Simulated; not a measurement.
# O3LaV, PBE +U with spin-orbit coupling: a self-consistent calculation at fixed positions

Program: an electronic-structure code (development build), plane waves with its own PAW datasets. The cell matches entry 4124856 of the Crystallography Open Database, at 1.034 times its volume per atom.

## Input

Lengths are in Å, energies in eV and positions fractional. Keys for the starting density, mixing and convergence are left out.

```yaml
crystal:
  lattice:
    - [3.954144, 0.0, 0.0]
    - [0.0, 3.954144, 0.0]
    - [0.0, 0.0, 3.954144]
  atoms:
    - { symbol: O, position: [0.5, 0.5, 0.0] }
    - { symbol: O, position: [0.0, 0.5, 0.5] }
    - { symbol: O, position: [0.5, 0.0, 0.5] }
    - { symbol: La, position: [0.0, 0.0, 0.0] }
    - { symbol: V, position: [0.5, 0.5, 0.5], spin: 2, spin_axis: [1.0, 0.0, 0.0] }
kpoints:
  mp_grid: { grid: [5, 5, 5], shift: [0.0, 0.0, 0.0] }
magnetization:
  noncollinear: true
  spin_orbit: true
scf:
  occupations: { method: fermi_dirac }
hamiltonian:
  pseudopotentials: { kind: paw_fr }
  xc: pbe
  hubbard:
    sites: [{ species: V, l: d, u_eff: 2.62 }]
    projectors: all-electron-ortho-atomic
basis:
  ecutwfc: 420
```

## Result

- Free energy: -10875.0502 eV per cell, -2175.0100 eV per atom (its zero depends on the PAW datasets)
- Energy extrapolated to zero smearing: -10875.0412 eV per cell
- Valence electrons: 42
- k-points at the start of the run: 125 (the crystal's symmetry wasn't imposed)
- Spin: spinor wavefunctions
- Total spin moment of the cell: about (2.0, 0.0, 0.0) μB

Electrons near each atom are the smooth valence density's integral over a sphere (radii in Å: O 0.95, La 1.40, V 1.40). The spheres may overlap, only waves up to 11 Å⁻¹ are summed, and the values aren't ionic charges. The spin moments are the program's own, under a smooth weight round each atom that overlaps its neighbours', so an atom can show some of a neighbour's spin and they needn't add up to the total.

| Atom | Electrons | Spin moment (x, y, z), μB |
|---|---|---|
| O 1 | 5.72 | 0.20, 0.00, 0.00 |
| O 2 | 5.73 | 0.16, 0.00, 0.00 |
| O 3 | 5.72 | 0.20, 0.00, 0.00 |
| La 4 | 8.07 | 0.04, 0.00, 0.00 |
| V 5 | 13.10 | 1.62, 0.00, 0.00 |

Eigenvalues of the Hubbard occupation matrices (spin and orbital together):

- V 5 3d: 0.09 0.09 0.10 0.19 0.22 0.23 0.25 0.26 0.95 0.95

Long-wave Fourier components of the smooth valence density, as the integral over the cell of the density times exp(-iG·r), in electrons:

| h k l | d, Å | Re | Im |
|---|---|---|---|
| 0 0 1 | 3.954 | -9.05 | 0.00 |
| 0 1 0 | 3.954 | -9.05 | 0.00 |
| 1 0 0 | 3.954 | -9.11 | 0.00 |
| 0 1 1 | 2.796 | 6.98 | 0.00 |
| 0 1 -1 | 2.796 | 7.12 | 0.00 |
| 1 0 1 | 2.796 | 7.07 | 0.00 |
| 1 0 -1 | 2.796 | 7.07 | 0.00 |
| 1 1 0 | 2.796 | 7.07 | 0.00 |
| 1 -1 0 | 2.796 | 7.07 | 0.00 |
| 1 1 1 | 2.283 | 6.42 | 0.00 |
| 1 1 -1 | 2.283 | 6.36 | 0.00 |
| 1 -1 1 | 2.283 | 6.36 | 0.00 |
| 1 -1 -1 | 2.283 | 6.42 | 0.00 |
| 0 0 2 | 1.977 | 15.9 | 0.00 |

A later search on this cell and these settings reached a state 3.1 meV per atom lower, so the state above isn't the ground state.
